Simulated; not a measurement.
# Cl6Dy2, PBE: a self-consistent calculation at fixed positions

Program: an electronic-structure code (development build), plane waves with its own PAW datasets. The cell matches entry 1534986 of the Crystallography Open Database, at 1.004 times its volume per atom.

## Input

Lengths are in Å, energies in eV and positions fractional. Keys for the starting density, mixing and convergence are left out.

```yaml
crystal:
  lattice:
    - [3.821199, 0.0, 0.0]
    - [1.910599, -5.915548, 0.0]
    - [0.0, 0.0, -8.51859]
  atoms:
    - { symbol: Cl, position: [0.5864, 0.8272, 0.75] }
    - { symbol: Cl, position: [0.4136, 0.1728, 0.25] }
    - { symbol: Cl, position: [0.1479, 0.7042, 0.4335] }
    - { symbol: Cl, position: [0.8521, 0.2958, 0.9335] }
    - { symbol: Cl, position: [0.8521, 0.2958, 0.5665] }
    - { symbol: Cl, position: [0.1479, 0.7042, 0.0665] }
    - { symbol: Dy, position: [0.2432, 0.5136, 0.75] }
    - { symbol: Dy, position: [0.7568, 0.4864, 0.25] }
kpoints:
  mp_grid: { grid: [5, 3, 2], shift: [0.5, 0.5, 0.5] }
magnetization:
  spin_polarized: false
scf:
  occupations: { method: fermi_dirac }
  lower_state_search: "off"
hamiltonian:
  pseudopotentials: { kind: paw }
  xc: pbe
basis:
  ecutwfc: 420
```

## Result

- Free energy: -27696.6564 eV per cell, -3462.0821 eV per atom (its zero depends on the PAW datasets)
- Energy extrapolated to zero smearing: -27695.8280 eV per cell
- Valence electrons: 82
- k-points at the start of the run: 8
- Spin: not polarised

Electrons near each atom are the smooth valence density's integral over a sphere (radii in Å: Cl 1.28, Dy 1.40). The spheres may overlap, only waves up to 11 Å⁻¹ are summed, and the values aren't ionic charges.

| Atom | Electrons |
|---|---|
| Cl 1 | 6.22 |
| Cl 2 | 6.22 |
| Cl 3 | 6.23 |
| Cl 4 | 6.23 |
| Cl 5 | 6.23 |
| Cl 6 | 6.23 |
| Dy 7 | 17.75 |
| Dy 8 | 17.75 |

Long-wave Fourier components of the smooth valence density, as its integral over the cell times exp(-iG·r), in electrons:

| h k l | d, Å | Re | Im |
|---|---|---|---|
| 0 1 0 | 5.915 | -35.3 | 0.00 |
| 0 1 1 | 4.859 | -3.97 | 0.00 |
| 0 1 -1 | 4.859 | 3.97 | 0.00 |
| 0 0 2 | 4.259 | -27.0 | 0.00 |
| 1 0 0 | 3.636 | 4.19 | 0.00 |
| 1 1 0 | 3.636 | 4.19 | 0.00 |
| 0 1 2 | 3.457 | 20.4 | 0.00 |
| 0 1 -2 | 3.457 | 20.4 | 0.00 |
| 1 0 1 | 3.344 | 17.4 | 0.00 |
| 1 0 -1 | 3.344 | -17.4 | 0.00 |
| 1 1 1 | 3.344 | -17.4 | 0.00 |
| 1 1 -1 | 3.344 | 17.4 | 0.00 |
| 0 2 0 | 2.958 | 9.31 | 0.00 |
| 0 2 1 | 2.794 | -3.91 | 0.00 |

This state isn't known to be the ground state.
